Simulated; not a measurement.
# AuC, a composed functional: a self-consistent calculation at fixed positions

Program: an electronic-structure code (development build), plane waves with its own PAW datasets. The cell is a known structure type with other elements put in, at an estimated volume. It was generated, and needn't be a real material.

## Input

Lengths are in Å, energies in eV and positions fractional. Keys for the starting density, mixing and convergence are left out.

```yaml
crystal:
  lattice:
    - [2.952911, 0.0, 0.0]
    - [0.0, 2.952911, 0.0]
    - [0.0, 0.0, 2.952911]
  atoms:
    - { symbol: Au, position: [0.0, 0.0, 0.0] }
    - { symbol: C, position: [0.5, 0.5, 0.5] }
kpoints:
  mp_grid: { grid: [6, 6, 6], shift: [0.5, 0.5, 0.5] }
magnetization:
  spin_polarized: false
scf:
  occupations: { method: gaussian, width: 0.0181 }
  lower_state_search: "off"
hamiltonian:
  pseudopotentials: { kind: paw }
  xc:
    exchange: { pbe: { weight: 1.0, kappa: 0.989, mu: 0.2334 } }
    correlation: pbesol
basis:
  ecutwfc: 420
```

## Result

- Free energy: -13440.9964 eV per cell, -6720.4982 eV per atom (its zero depends on the PAW datasets)
- Energy extrapolated to zero smearing: -13440.9948 eV per cell
- Valence electrons: 23
- k-points at the start of the run: 10
- Spin: not polarised

Electrons near each atom are the smooth valence density's integral over a sphere (radii in Å: Au 1.40, C 1.06). The spheres may overlap, only waves up to 11 Å⁻¹ are summed, and the values aren't ionic charges.

| Atom | Electrons |
|---|---|
| Au 1 | 17.80 |
| C 2 | 3.24 |

Long-wave Fourier components of the smooth valence density, as its integral over the cell times exp(-iG·r), in electrons:

| h k l | d, Å | Re | Im |
|---|---|---|---|
| 0 0 1 | 2.953 | 9.33 | 0.00 |
| 0 1 0 | 2.953 | 9.33 | 0.00 |
| 1 0 0 | 2.953 | 9.33 | 0.00 |
| 0 1 1 | 2.088 | 8.78 | 0.00 |
| 0 1 -1 | 2.088 | 8.78 | 0.00 |
| 1 0 1 | 2.088 | 8.78 | 0.00 |
| 1 0 -1 | 2.088 | 8.78 | 0.00 |
| 1 1 0 | 2.088 | 8.78 | 0.00 |
| 1 -1 0 | 2.088 | 8.78 | 0.00 |
| 1 1 1 | 1.705 | 4.54 | 0.00 |
| 1 1 -1 | 1.705 | 4.54 | 0.00 |
| 1 -1 1 | 1.705 | 4.54 | 0.00 |
| 1 -1 -1 | 1.705 | 4.54 | 0.00 |
| 0 0 2 | 1.476 | 4.01 | 0.00 |

This state isn't known to be the ground state.
